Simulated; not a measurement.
# O4Na2Mn2, PBE +U: a self-consistent calculation at fixed positions

Program: an electronic-structure code (development build), plane waves with its own PAW datasets. The cell matches entry 1527918 of the Crystallography Open Database, at 1.004 times its volume per atom.

## Input

Lengths are in Å, energies in eV and positions fractional. Keys for the starting density, mixing and convergence are left out.

```yaml
crystal:
  lattice:
    - [2.81838281, 1.43171844, 0.0]
    - [5.63676562, -2.86343689, 0.0]
    - [2.24794814, 0.0, -5.32162737]
  atoms:
    - { symbol: O, position: [0.278, 0.139, 0.205] }
    - { symbol: O, position: [0.278, 0.639, 0.205] }
    - { symbol: O, position: [0.722, 0.361, 0.795] }
    - { symbol: O, position: [0.722, 0.861, 0.795] }
    - { symbol: Na, position: [0.5, 0.25, 0.5] }
    - { symbol: Na, position: [0.5, 0.75, 0.5] }
    - { symbol: Mn, position: [0.0, 0.0, 0.0] }
    - { symbol: Mn, position: [0.0, 0.5, 0.0] }
kpoints:
  mp_grid: { grid: [7, 4, 4], shift: [0.0, 0.0, 0.5] }
magnetization:
  spin_polarized: true
scf:
  occupations: { method: fermi_dirac, width: 0.015 }
hamiltonian:
  pseudopotentials: { kind: paw }
  xc: pbe
  hubbard:
    projectors: all-electron-ortho-atomic
    sites: [{ species: Mn, l: d, u_eff: 5.78 }]
basis:
  ecutwfc: 420
```

## Result

- Free energy: -13039.2018 eV per cell, -1629.9002 eV per atom (its zero depends on the PAW datasets)
- Energy extrapolated to zero smearing: -13039.2018 eV per cell
- Valence electrons: 72
- k-points at the start of the run: 56 (the crystal's symmetry wasn't imposed)
- Spin: collinear
- Total spin moment of the cell: about 0.0 μB

Electrons near each atom are the smooth valence density's integral over a sphere (radii in Å: O 0.95, Na 1.40, Mn 1.40). The spheres may overlap, only waves up to 11 Å⁻¹ are summed, and the values aren't ionic charges. The spin moments are the program's own, from other spheres that don't overlap.

| Atom | Electrons | Spin moment, μB |
|---|---|---|
| O 1 | 5.72 | -0.04 |
| O 2 | 5.72 | 0.04 |
| O 3 | 5.72 | 0.04 |
| O 4 | 5.72 | -0.04 |
| Na 5 | 8.55 | 0.00 |
| Na 6 | 8.55 | 0.00 |
| Mn 7 | 14.83 | -3.48 |
| Mn 8 | 14.83 | 3.48 |

Long-wave Fourier components of the smooth valence density, as its integral over the cell times exp(-iG·r), in electrons:

| h k l | d, Å | Re | Im |
|---|---|---|---|
| 0 0 1 | 5.322 | 16.2 | 0.00 |
| 1 2 1 | 2.802 | 7.82 | 0.00 |
| 0 0 2 | 2.661 | 17.5 | 0.00 |
| 1 2 0 | 2.596 | 15.9 | 0.00 |
| 0 2 0 | 2.507 | 3.12 | 0.00 |
| 1 0 0 | 2.507 | 3.12 | 0.00 |
| 0 2 1 | 2.453 | 14.7 | 0.00 |
| 1 0 1 | 2.453 | 14.7 | 0.00 |
| 1 2 2 | 2.377 | 43.9 | 0.00 |
| 0 2 -1 | 2.120 | 38.8 | 0.00 |
| 1 0 -1 | 2.120 | 38.8 | 0.00 |
| 1 2 -1 | 2.041 | -2.83 | 0.00 |
| 0 2 2 | 2.025 | -0.21 | 0.00 |
| 1 0 2 | 2.025 | -0.22 | 0.00 |

This state isn't known to be the ground state.
